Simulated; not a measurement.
# P2Fe2Se6, LDA +U: a self-consistent calculation at fixed positions

Program: an electronic-structure code (development build), plane waves with its own PAW datasets. The cell is a slab in vacuum. It was generated, and needn't be a real material.

## Input

Lengths are in Å, energies in eV and positions fractional. Keys for the starting density, mixing and convergence are left out.

```yaml
crystal:
  lattice:
    - [7.669063, 0.0, 0.0]
    - [2.645972, -5.798826, 0.0]
    - [0.0, 0.0, 21.72565279]
  atoms:
    - { symbol: P, position: [0.662509, 0.416041, 0.39124256] }
    - { symbol: Fe, position: [0.432788, 0.030232, 0.45824365] }
    - { symbol: Fe, position: [0.353062, 0.566837, 0.541386] }
    - { symbol: Se, position: [0.732243, 0.041267, 0.39308508] }
    - { symbol: Se, position: [0.64814, 0.581865, 0.48485148] }
    - { symbol: Se, position: [0.60123, 0.140851, 0.55600075] }
    - { symbol: P, position: [0.139201, 0.176599, 0.60875744] }
    - { symbol: Se, position: [0.0468, 0.557763, 0.6027609] }
    - { symbol: Se, position: [0.124457, 0.019644, 0.52036425] }
    - { symbol: Se, position: [0.197745, 0.48569, 0.4370104] }
  symmetry: { detect: false, time_reversal: true }
kpoints:
  mp_grid: { grid: [3, 3, 1], shift: [0.5, 0.0, 0.0] }
magnetization:
  spin_polarized: true
scf:
  occupations: { method: fermi_dirac }
  lower_state_search: "off"
hamiltonian:
  pseudopotentials: { kind: paw }
  xc: lda
  hubbard:
    projectors: all-electron-ortho-atomic
    sites: [{ species: Fe, l: d, u: 6.75, j: 0.69 }]
efield:
  axis: 3
  dipole_correction: true
  amplitude: -0.249
basis:
  ecutwfc: 420
```

## Result

- Free energy: -42580.8269 eV per cell, -4258.0827 eV per atom (its zero depends on the PAW datasets)
- Energy extrapolated to zero smearing: -42580.6869 eV per cell
- Valence electrons: 138
- k-points at the start of the run: 5
- Spin: collinear
- Total spin moment of the cell: about 6.4 μB

Electrons near each atom are the smooth valence density's integral over a sphere (radii in Å: P 1.39, Fe 1.40, Se 1.40). The spheres may overlap, only waves up to 11 Å⁻¹ are summed, and the values aren't ionic charges. The spin moments are the program's own, from other spheres that don't overlap.

| Atom | Electrons | Spin moment, μB |
|---|---|---|
| P 1 | 4.28 | 0.04 |
| Fe 2 | 14.87 | 3.56 |
| Fe 3 | 14.99 | 3.48 |
| Se 4 | 14.92 | -0.06 |
| Se 5 | 14.97 | -0.07 |
| Se 6 | 14.77 | -0.25 |
| P 7 | 4.39 | 0.04 |
| Se 8 | 14.93 | -0.06 |
| Se 9 | 15.02 | -0.04 |
| Se 10 | 14.73 | -0.26 |

Long-wave Fourier components of the smooth valence density, as its integral over the cell times exp(-iG·r), in electrons:

| h k l | d, Å | Re | Im |
|---|---|---|---|
| 0 0 1 | 21.726 | -124 | -0.40 |
| 0 0 2 | 10.863 | 89.1 | 0.17 |
| 0 0 3 | 7.242 | -46.4 | 0.96 |
| 1 0 0 | 6.977 | -14.8 | -10.9 |
| 1 0 1 | 6.643 | 27.4 | 21.8 |
| 1 0 -1 | 6.643 | 5.06 | 2.20 |
| 1 0 2 | 5.870 | -35.3 | -28.9 |
| 1 0 -2 | 5.870 | -3.42 | 0.21 |
| 0 1 0 | 5.799 | -3.62 | -7.82 |
| 1 1 0 | 5.797 | -4.82 | 23.4 |
| 0 1 1 | 5.603 | 0.72 | -2.74 |
| 0 1 -1 | 5.603 | 5.46 | 15.0 |
| 1 1 1 | 5.601 | 5.03 | -19.1 |
| 1 1 -1 | 5.601 | 0.80 | -16.5 |

This state isn't known to be the ground state.
